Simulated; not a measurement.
# Os4Si4Sm2, PBE: a self-consistent calculation at fixed positions

Program: an electronic-structure code (development build), plane waves with its own PAW datasets. The cell matches entry 1538223 of the Crystallography Open Database, at 1.034 times its volume per atom.

## Input

Lengths are in Å, energies in eV and positions fractional. Keys for the starting density, mixing and convergence are left out.

```yaml
crystal:
  lattice:
    - [-2.09780751, 2.09780751, 4.96122122]
    - [2.09780751, -2.09780751, 4.96122122]
    - [4.19561502, 4.19561502, -9.92244244]
  atoms:
    - { symbol: Os, position: [0.75, 0.25, 0.25] }
    - { symbol: Os, position: [0.75, 0.25, 0.75] }
    - { symbol: Os, position: [0.25, 0.75, 0.25] }
    - { symbol: Os, position: [0.25, 0.75, 0.75] }
    - { symbol: Si, position: [0.375, 0.375, 0.0] }
    - { symbol: Si, position: [0.375, 0.375, 0.5] }
    - { symbol: Si, position: [0.625, 0.625, 0.0] }
    - { symbol: Si, position: [0.625, 0.625, 0.5] }
    - { symbol: Sm, position: [0.0, 0.0, 0.0] }
    - { symbol: Sm, position: [0.0, 0.0, 0.5] }
kpoints:
  mp_grid: { grid: [5, 5, 3], shift: [0.0, 0.0, 0.0] }
magnetization:
  spin_polarized: true
scf:
  occupations: { method: gaussian, width: 0.0115 }
hamiltonian:
  pseudopotentials: { kind: paw }
  xc: pbe
basis:
  ecutwfc: 420
```

## Result

- Free energy: -64576.3367 eV per cell, -6457.6337 eV per atom (its zero depends on the PAW datasets)
- Energy extrapolated to zero smearing: -64576.3361 eV per cell
- Valence electrons: 112
- k-points at the start of the run: 24
- Spin: collinear
- Total spin moment of the cell: about 11.5 μB

Electrons near each atom are the smooth valence density's integral over a sphere (radii in Å: Os 1.40, Si 1.40, Sm 1.40). The spheres may overlap, only waves up to 11 Å⁻¹ are summed, and the values aren't ionic charges. The spin moments are the program's own, from other spheres that don't overlap.

| Atom | Electrons | Spin moment, μB |
|---|---|---|
| Os 1 | 15.01 | -0.04 |
| Os 2 | 15.01 | -0.04 |
| Os 3 | 15.01 | -0.04 |
| Os 4 | 15.01 | -0.04 |
| Si 5 | 3.96 | 0.00 |
| Si 6 | 3.96 | 0.00 |
| Si 7 | 3.96 | 0.00 |
| Si 8 | 3.96 | 0.00 |
| Sm 9 | 13.75 | 5.50 |
| Sm 10 | 13.75 | 5.50 |

Long-wave Fourier components of the smooth valence density, as its integral over the cell times exp(-iG·r), in electrons:

| h k l | d, Å | Re | Im |
|---|---|---|---|
| 1 1 -2 | 4.961 | -26.9 | 0.00 |
| 0 1 0 | 3.864 | 16.2 | 0.00 |
| 0 1 -2 | 3.864 | 16.2 | 0.00 |
| 1 0 0 | 3.864 | 16.2 | 0.00 |
| 1 0 -2 | 3.864 | 16.2 | 0.00 |
| 0 0 2 | 2.967 | -14.6 | 0.00 |
| 1 -1 0 | 2.967 | -14.5 | 0.00 |
| 1 2 -4 | 2.597 | 16.8 | 0.00 |
| 1 2 -2 | 2.597 | 16.8 | 0.00 |
| 2 1 -4 | 2.597 | 16.8 | 0.00 |
| 2 1 -2 | 2.597 | 16.8 | 0.00 |
| 0 2 -2 | 2.546 | 44.4 | 0.00 |
| 1 1 0 | 2.546 | 44.4 | 0.00 |
| 1 1 -4 | 2.546 | 44.4 | 0.00 |

This state isn't known to be the ground state. An open f shell has many self-consistent states, and a run often ends in a higher one.
